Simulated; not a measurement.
# Ba2Cd2Sb2F2, a composed functional: a self-consistent calculation at fixed positions

Program: an electronic-structure code (development build), plane waves with its own PAW datasets. The cell matches entry 7026685 of the Crystallography Open Database, at 1.043 times its volume per atom.

## Input

Lengths are in Å, energies in eV and positions fractional. Keys for the starting density, mixing and convergence are left out.

```yaml
crystal:
  lattice:
    - [4.644046, 0.0, 0.0]
    - [0.0, 4.644046, 0.0]
    - [0.0, 0.0, 9.877927]
  atoms:
    - { symbol: Ba, position: [0.25, 0.25, 0.35865] }
    - { symbol: Ba, position: [0.75, 0.75, 0.64135] }
    - { symbol: Cd, position: [0.25, 0.75, 0.0] }
    - { symbol: Cd, position: [0.75, 0.25, 0.0] }
    - { symbol: Sb, position: [0.25, 0.25, 0.81486] }
    - { symbol: Sb, position: [0.75, 0.75, 0.18514] }
    - { symbol: F, position: [0.25, 0.75, 0.5] }
    - { symbol: F, position: [0.75, 0.25, 0.5] }
kpoints:
  mp_grid: { grid: [3, 3, 1], shift: [0, 0, 0] }
magnetization:
  spin_polarized: false
scf:
  occupations: { method: cold, width: 0.0374 }
hamiltonian:
  pseudopotentials: { kind: paw }
  xc:
    exchange: pbe
    correlation: pbe
    exx: { coeff: 0.131, omega: 0.171 }
basis:
  ecutwfc: 420
```

## Result

The hybrid ran on the mesh above. Its free energy and density were then corrected to a 4×4×2 mesh, by adding the change that a PBE run showed between the two meshes.

- Free energy: -43016.2653 eV per cell, -5377.0332 eV per atom (its zero depends on the PAW datasets)
- Valence electrons: 104
- k-points at the start of the run: 3
- Spin: not polarised

Electrons near each atom are the smooth valence density's integral over a sphere (radii in Å: Ba 1.40, Cd 1.40, Sb 1.40, F 0.96). The spheres may overlap, only waves up to 11 Å⁻¹ are summed, and the values aren't ionic charges.

| Atom | Electrons |
|---|---|
| Ba 1 | 7.33 |
| Ba 2 | 7.33 |
| Cd 3 | 18.70 |
| Cd 4 | 18.70 |
| Sb 5 | 13.18 |
| Sb 6 | 13.18 |
| F 7 | 6.72 |
| F 8 | 6.72 |

Long-wave Fourier components of the smooth valence density, as its integral over the cell times exp(-iG·r), in electrons:

| h k l | d, Å | Re | Im |
|---|---|---|---|
| 0 0 1 | 9.878 | 24.7 | 0.00 |
| 0 0 2 | 4.939 | 27.7 | 0.00 |
| 0 1 1 | 4.203 | 12.2 | 0.00 |
| 0 1 -1 | 4.203 | -12.2 | 0.00 |
| 1 0 1 | 4.203 | 12.2 | 0.00 |
| 1 0 -1 | 4.203 | -12.2 | 0.00 |
| 0 1 2 | 3.383 | 22.4 | 0.00 |
| 0 1 -2 | 3.383 | -22.4 | 0.00 |
| 1 0 2 | 3.383 | 22.4 | 0.00 |
| 1 0 -2 | 3.383 | -22.4 | 0.00 |
| 0 0 3 | 3.293 | 6.00 | 0.00 |
| 1 1 0 | 3.284 | 13.0 | 0.00 |
| 1 -1 0 | 3.284 | -13.0 | 0.00 |
| 1 1 1 | 3.116 | 13.6 | 0.00 |

This state isn't known to be the ground state.
